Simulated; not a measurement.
# W2O4, PBE +U with spin-orbit coupling: a self-consistent calculation at fixed positions

Program: an electronic-structure code (development build), plane waves with its own PAW datasets. The cell is a known structure type with other elements put in, at an estimated volume. It was generated, and needn't be a real material.

## Input

Lengths are in Å, energies in eV and positions fractional. Keys for the starting density, mixing and convergence are left out.

```yaml
crystal:
  lattice:
    - [4.68546913, 0.0, 0.0]
    - [0.0, 4.68546913, 0.0]
    - [0.0, 0.0, 3.08000099]
  atoms:
    - { symbol: W, position: [0.0, 0.0, 0.0] }
    - { symbol: W, position: [0.5, 0.5, 0.5] }
    - { symbol: O, position: [0.304, 0.304, 0.0] }
    - { symbol: O, position: [0.696, 0.696, 0.0] }
    - { symbol: O, position: [0.804, 0.196, 0.5] }
    - { symbol: O, position: [0.196, 0.804, 0.5] }
kpoints:
  mp_grid: { grid: [4, 4, 6], shift: [0.5, 0.5, 0.0] }
magnetization:
  noncollinear: true
  spin_orbit: true
scf:
  occupations: { method: fermi_dirac }
hamiltonian:
  pseudopotentials: { kind: paw_fr }
  xc: pbe
  hubbard:
    projectors: all-electron-ortho-atomic
    sites: [{ species: W, l: d, u_eff: 2.6 }]
    double_counting: amf
basis:
  ecutwfc: 420
```

## Result

- Free energy: -23089.0647 eV per cell, -3848.1774 eV per atom (its zero depends on the PAW datasets)
- Energy extrapolated to zero smearing: -23089.0252 eV per cell
- Valence electrons: 52
- k-points at the start of the run: 12
- Spin: spinor wavefunctions, with every site's spin moment under 0.01 μB

Electrons near each atom are the smooth valence density's integral over a sphere (radii in Å: W 1.40, O 0.95). The spheres may overlap, only waves up to 11 Å⁻¹ are summed, and the values aren't ionic charges.

| Atom | Electrons |
|---|---|
| W 1 | 12.97 |
| W 2 | 12.97 |
| O 3 | 5.83 |
| O 4 | 5.83 |
| O 5 | 5.83 |
| O 6 | 5.83 |

Eigenvalues of the Hubbard occupation matrices (spin and orbital together):

- W 1 5d: 0.22 0.22 0.32 0.32 0.33 0.33 0.47 0.47 0.73 0.73
- W 2 5d: 0.22 0.22 0.32 0.32 0.33 0.33 0.47 0.47 0.73 0.73

Long-wave Fourier components of the smooth valence density, as its integral over the cell times exp(-iG·r), in electrons:

| h k l | d, Å | Re | Im |
|---|---|---|---|
| 1 1 0 | 3.313 | 18.0 | 0.00 |
| 1 -1 0 | 3.313 | 18.0 | 0.00 |
| 0 1 1 | 2.574 | 6.77 | 0.00 |
| 0 1 -1 | 2.574 | 6.77 | 0.00 |
| 1 0 1 | 2.574 | 6.77 | 0.00 |
| 1 0 -1 | 2.574 | 6.77 | 0.00 |
| 0 2 0 | 2.343 | -0.84 | 0.00 |
| 2 0 0 | 2.343 | -0.84 | 0.00 |
| 1 1 1 | 2.256 | -12.5 | 0.00 |
| 1 1 -1 | 2.256 | -12.5 | 0.00 |
| 1 -1 1 | 2.256 | 12.5 | 0.00 |
| 1 -1 -1 | 2.256 | 12.5 | 0.00 |
| 1 2 0 | 2.095 | 7.73 | 0.00 |
| 1 -2 0 | 2.095 | -7.73 | 0.00 |

A later search on this cell and these settings reached a state 87 meV per atom lower, so the state above isn't the ground state.
